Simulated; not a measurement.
# Zr2Re4, PBE: a self-consistent calculation at fixed positions

Program: an electronic-structure code (development build), plane waves with its own PAW datasets. The cell is a known structure type with other elements put in, then strained and with its atoms displaced. It was generated, and needn't be a real material.

## Input

Lengths are in Å, energies in eV and positions fractional. Keys for the starting density, mixing and convergence are left out.

```yaml
crystal:
  lattice:
    - [0.007393, 3.873748, 3.992664]
    - [3.808283, 0.099921, 3.900136]
    - [3.816945, 3.789881, 0.09126]
  atoms:
    - { symbol: Zr, position: [0.002121, 0.998611, 0.995424] }
    - { symbol: Zr, position: [0.271918, 0.249865, 0.217403] }
    - { symbol: Re, position: [0.584443, 0.636638, 0.656597] }
    - { symbol: Re, position: [0.135985, 0.611956, 0.624681] }
    - { symbol: Re, position: [0.633791, 0.633539, 0.127988] }
    - { symbol: Re, position: [0.629988, 0.136653, 0.598896] }
kpoints:
  mp_grid: { grid: [4, 4, 4], shift: [0.0, 0.0, 0.5] }
magnetization:
  spin_polarized: false
scf:
  occupations: { method: fermi_dirac }
  lower_state_search: "off"
hamiltonian:
  pseudopotentials: { kind: paw }
  xc: pbe
basis:
  ecutwfc: 420
```

## Result

- Free energy: -51841.2996 eV per cell, -8640.2166 eV per atom (its zero depends on the PAW datasets)
- Energy extrapolated to zero smearing: -51841.1898 eV per cell
- Valence electrons: 84
- k-points at the start of the run: 32
- Spin: not polarised

Electrons near each atom are the smooth valence density's integral over a sphere (radii in Å: Zr 1.40, Re 1.40). The spheres may overlap, only waves up to 11 Å⁻¹ are summed, and the values aren't ionic charges.

| Atom | Electrons |
|---|---|
| Zr 1 | 9.92 |
| Zr 2 | 9.96 |
| Re 3 | 13.72 |
| Re 4 | 13.70 |
| Re 5 | 13.74 |
| Re 6 | 13.75 |

Long-wave Fourier components of the smooth valence density, as its integral over the cell times exp(-iG·r), in electrons:

| h k l | d, Å | Re | Im |
|---|---|---|---|
| 1 1 1 | 4.497 | -8.29 | -6.94 |
| 1 0 0 | 4.485 | -10.3 | 5.32 |
| 0 0 1 | 4.358 | -5.33 | 7.66 |
| 0 1 0 | 4.344 | -7.58 | 7.20 |
| 1 1 0 | 3.897 | 1.78 | 1.19 |
| 0 1 1 | 3.809 | -1.93 | -0.95 |
| 1 0 1 | 3.779 | 3.38 | -0.35 |
| 2 1 1 | 2.780 | 10.7 | -2.83 |
| 1 0 -1 | 2.725 | 9.18 | 0.61 |
| 1 2 1 | 2.723 | 10.2 | 0.70 |
| 1 1 2 | 2.688 | 10.0 | 5.99 |
| 1 -1 0 | 2.677 | 9.77 | 2.26 |
| 0 1 -1 | 2.650 | 9.98 | 2.26 |
| 2 2 1 | 2.371 | 14.2 | -11.1 |

This state isn't known to be the ground state.
